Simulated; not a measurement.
# Al2Ba2, a composed functional: a self-consistent calculation at fixed positions

Program: an electronic-structure code (development build), plane waves with its own PAW datasets. The cell is disordered. It was generated, and needn't be a real material.

## Input

Lengths are in Å, energies in eV and positions fractional. Keys for the starting density, mixing and convergence are left out.

```yaml
crystal:
  lattice:
    - [5.284511, -0.776146, -1.047435]
    - [0.007075, 4.590924, -0.154955]
    - [-0.801108, 0.19131, 5.344937]
  atoms:
    - { symbol: Al, position: [0.230337, 0.119525, 0.322455] }
    - { symbol: Al, position: [0.123751, 0.60146, 0.118316] }
    - { symbol: Ba, position: [0.827163, 0.371017, 0.539896] }
    - { symbol: Ba, position: [0.600366, 0.859572, 0.962319] }
kpoints:
  mp_grid: { grid: [4, 4, 4], shift: [0.0, 0.0, 0.5] }
magnetization:
  spin_polarized: false
scf:
  occupations: { method: fermi_dirac, width: 0.0534 }
  lower_state_search: "off"
hamiltonian:
  pseudopotentials: { kind: paw }
  xc: { exchange: r2scan, correlation: pbe }
basis:
  ecutwfc: 500
```

## Result

- Free energy: -13007.7556 eV per cell, -3251.9389 eV per atom (its zero depends on the PAW datasets)
- Energy extrapolated to zero smearing: -13007.7392 eV per cell
- Valence electrons: 26
- k-points at the start of the run: 32
- Spin: not polarised

Electrons near each atom are the smooth valence density's integral over a sphere (radii in Å: Al 1.40, Ba 1.40). The spheres may overlap, only waves up to 11 Å⁻¹ are summed, and the values aren't ionic charges.

| Atom | Electrons |
|---|---|
| Al 1 | 2.10 |
| Al 2 | 2.16 |
| Ba 3 | 7.47 |
| Ba 4 | 7.45 |

Long-wave Fourier components of the smooth valence density, as its integral over the cell times exp(-iG·r), in electrons:

| h k l | d, Å | Re | Im |
|---|---|---|---|
| 0 0 1 | 5.082 | 0.59 | 0.27 |
| 1 0 0 | 5.068 | -0.69 | 6.48 |
| 0 1 0 | 4.547 | -0.43 | 0.11 |
| 1 0 -1 | 4.424 | -2.32 | -0.41 |
| 1 -1 0 | 3.653 | -4.98 | 2.73 |
| 0 1 -1 | 3.471 | 4.89 | 7.15 |
| 0 1 1 | 3.312 | 4.28 | 6.24 |
| 1 -1 -1 | 3.312 | 3.65 | 6.20 |
| 1 1 0 | 3.168 | -2.92 | -4.35 |
| 1 0 1 | 3.098 | -6.06 | -1.62 |
| 1 1 -1 | 3.046 | -5.28 | 3.14 |
| 1 -1 1 | 2.710 | 1.59 | 2.73 |
| 1 0 -2 | 2.666 | -1.28 | 5.31 |
| 2 0 -1 | 2.660 | 2.28 | -4.52 |

This state isn't known to be the ground state.
